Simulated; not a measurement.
# O6Ba2Te2, a composed functional: a self-consistent calculation at fixed positions

Program: an electronic-structure code (development build), plane waves with its own PAW datasets. The cell is a known structure type with other elements put in, at an estimated volume, with no exact symmetry. It was generated, and needn't be a real material.

## Input

Lengths are in Å, energies in eV and positions fractional. Keys for the starting density, mixing and convergence are left out.

```yaml
crystal:
  lattice:
    - [4.56847776, 0.00188649, -0.04291967]
    - [0.00242093, 5.94984408, 0.09452398]
    - [-2.0409493, 0.10757587, 6.81516928]
  atoms:
    - { symbol: O, position: [0.183029, 0.017004, 0.332119] }
    - { symbol: O, position: [0.824741, 0.511985, 0.675345] }
    - { symbol: O, position: [0.818446, 0.984258, 0.670946] }
    - { symbol: O, position: [0.178298, 0.487708, 0.308986] }
    - { symbol: O, position: [0.648416, 0.247388, 0.110108] }
    - { symbol: O, position: [0.350841, 0.748362, 0.900054] }
    - { symbol: Ba, position: [0.335234, 0.256595, 0.693917] }
    - { symbol: Ba, position: [0.675354, 0.740792, 0.305314] }
    - { symbol: Te, position: [0.055694, 0.240652, 0.145771] }
    - { symbol: Te, position: [0.917511, 0.740795, 0.840926] }
kpoints:
  mp_grid: { grid: [4, 3, 3], shift: [0.5, 0.5, 0.5] }
magnetization:
  spin_polarized: false
scf:
  occupations: { method: fermi_dirac }
  lower_state_search: "off"
hamiltonian:
  pseudopotentials: { kind: paw }
  xc:
    exchange: { pbe: { weight: 1.0, kappa: 0.845, mu: 0.1225 } }
    correlation: lyp
basis:
  ecutwfc: 420
```

## Result

- Free energy: -28831.7463 eV per cell, -2883.1746 eV per atom (its zero depends on the PAW datasets)
- Energy extrapolated to zero smearing: -28831.7463 eV per cell
- Valence electrons: 88
- k-points at the start of the run: 18
- Spin: not polarised

Electrons near each atom are the smooth valence density's integral over a sphere (radii in Å: O 0.95, Ba 1.40, Te 1.40). The spheres may overlap, only waves up to 11 Å⁻¹ are summed, and the values aren't ionic charges.

| Atom | Electrons |
|---|---|
| O 1 | 5.74 |
| O 2 | 5.78 |
| O 3 | 5.74 |
| O 4 | 5.71 |
| O 5 | 5.74 |
| O 6 | 5.66 |
| Ba 7 | 7.33 |
| Ba 8 | 7.34 |
| Te 9 | 15.14 |
| Te 10 | 15.11 |

Long-wave Fourier components of the smooth valence density, as the integral over the cell of the density times exp(-iG·r), in electrons:

| h k l | d, Å | Re | Im |
|---|---|---|---|
| 0 0 1 | 6.793 | 9.54 | 0.15 |
| 0 1 0 | 5.948 | -0.68 | -0.05 |
| 0 1 1 | 4.547 | -17.3 | -1.41 |
| 0 1 -1 | 4.406 | 16.1 | 0.27 |
| 1 0 0 | 4.364 | 18.6 | 1.87 |
| 1 0 -1 | 4.295 | 15.8 | 0.39 |
| 1 1 0 | 3.535 | -10.3 | -0.92 |
| 1 -1 0 | 3.502 | 10.0 | 0.02 |
| 1 -1 -1 | 3.499 | -21.0 | 0.84 |
| 1 1 -1 | 3.465 | 20.5 | 1.27 |
| 0 0 2 | 3.397 | -22.3 | -1.24 |
| 1 0 1 | 3.259 | -7.40 | -0.05 |
| 1 0 -2 | 3.174 | -17.9 | -0.01 |
| 0 1 2 | 2.991 | -27.5 | -1.33 |

This state isn't known to be the ground state.
